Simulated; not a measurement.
# Mg4O4H4F4Ti, a composed functional +U: a self-consistent calculation at fixed positions

Program: an electronic-structure code (development build), plane waves with its own PAW datasets. The cell is a crystal's, with a point defect. It was generated, and needn't be a real material.

## Input

Lengths are in Å, energies in eV and positions fractional. Keys for the starting density, mixing and convergence are left out.

```yaml
crystal:
  lattice:
    - [9.41745, 0.048662, -0.027314]
    - [0.014759, 3.265643, -0.0282]
    - [-0.012608, -0.04292, 5.042137]
  atoms:
    - { symbol: Mg, position: [0.136484, 0.69745, 0.500316] }
    - { symbol: Mg, position: [0.383363, 0.246371, 0.003767] }
    - { symbol: Mg, position: [0.633869, 0.74683, 0.00545] }
    - { symbol: Mg, position: [0.879707, 0.23216, 0.498493] }
    - { symbol: O, position: [0.450313, 0.756201, 0.771648] }
    - { symbol: O, position: [0.046035, 0.208261, 0.291527] }
    - { symbol: O, position: [0.955818, 0.753614, 0.69502] }
    - { symbol: O, position: [0.562174, 0.246015, 0.242809] }
    - { symbol: H, position: [0.924983, 0.774027, 0.922012] }
    - { symbol: H, position: [0.572694, 0.280151, 0.416203] }
    - { symbol: H, position: [0.423656, 0.785289, 0.568628] }
    - { symbol: H, position: [0.081654, 0.245282, 0.094812] }
    - { symbol: F, position: [0.208096, 0.252528, 0.745842] }
    - { symbol: F, position: [0.287811, 0.738124, 0.247332] }
    - { symbol: F, position: [0.710049, 0.246992, 0.740417] }
    - { symbol: F, position: [0.785313, 0.745006, 0.259045] }
    - { symbol: Ti, position: [0.560995, 0.710086, 0.497927], spin: 1.0 }
kpoints:
  mp_grid: { grid: [2, 6, 4], shift: [0.0, 0.5, 0.5] }
magnetization:
  spin_polarized: true
scf:
  occupations: { method: fermi_dirac }
hamiltonian:
  pseudopotentials: { kind: paw }
  xc: { exchange: r2scan, correlation: pbe }
  hubbard:
    projectors: all-electron-ortho-atomic
    sites: [{ species: Ti, l: d, u_eff: 1.76 }]
basis:
  ecutwfc: 500
```

## Result

- Free energy: -15792.5830 eV per cell, -928.9755 eV per atom (its zero depends on the PAW datasets)
- Energy extrapolated to zero smearing: -15792.5648 eV per cell
- Valence electrons: 108
- k-points at the start of the run: 24
- Spin: collinear
- Total spin moment of the cell: about 0.5 μB

Electrons near each atom are the smooth valence density's integral over a sphere (radii in Å: Mg 1.40, O 0.95, H 0.66, F 0.96, Ti 1.40). The spheres may overlap, only waves up to 11 Å⁻¹ are summed, and the values aren't ionic charges. The spin moments are the program's own, from other spheres that don't overlap.

| Atom | Electrons | Spin moment, μB |
|---|---|---|
| Mg 1 | 9.70 | 0.00 |
| Mg 2 | 9.32 | 0.00 |
| Mg 3 | 9.66 | 0.01 |
| Mg 4 | 9.81 | 0.00 |
| O 5 | 6.06 | 0.01 |
| O 6 | 5.90 | 0.00 |
| O 7 | 5.82 | 0.00 |
| O 8 | 6.15 | 0.00 |
| H 9 | 0.65 | 0.00 |
| H 10 | 1.50 | 0.00 |
| H 11 | 1.13 | 0.01 |
| H 12 | 0.84 | 0.00 |
| F 13 | 6.78 | 0.00 |
| F 14 | 6.79 | 0.00 |
| F 15 | 6.79 | 0.00 |
| F 16 | 6.81 | 0.00 |
| Ti 17 | 12.74 | 0.20 |

Eigenvalues of the Hubbard occupation matrices (spin up; spin down):

- Ti 17 3d: 0.05 0.13 0.17 0.68 0.87; 0.05 0.10 0.14 0.35 0.76

Long-wave Fourier components of the smooth valence density, as its integral over the cell times exp(-iG·r), in electrons:

| h k l | d, Å | Re | Im |
|---|---|---|---|
| 1 0 0 | 9.417 | -10.5 | 4.54 |
| 0 0 1 | 5.042 | -13.3 | -0.95 |
| 2 0 0 | 4.708 | 2.90 | -7.89 |
| 1 0 -1 | 4.454 | -16.7 | -3.50 |
| 1 0 1 | 4.435 | -14.9 | -2.77 |
| 2 0 -1 | 3.450 | -5.31 | 5.15 |
| 2 0 1 | 3.432 | -8.07 | 6.29 |
| 0 1 0 | 3.265 | -2.34 | 7.61 |
| 3 0 0 | 3.139 | -2.32 | 7.13 |
| 1 1 0 | 3.094 | -0.37 | -5.94 |
| 1 -1 0 | 3.076 | 4.05 | 8.63 |
| 0 1 -1 | 2.762 | -0.65 | -6.04 |
| 0 1 1 | 2.719 | 6.56 | -6.42 |
| 2 1 0 | 2.695 | 10.8 | 6.28 |

This state isn't known to be the ground state.
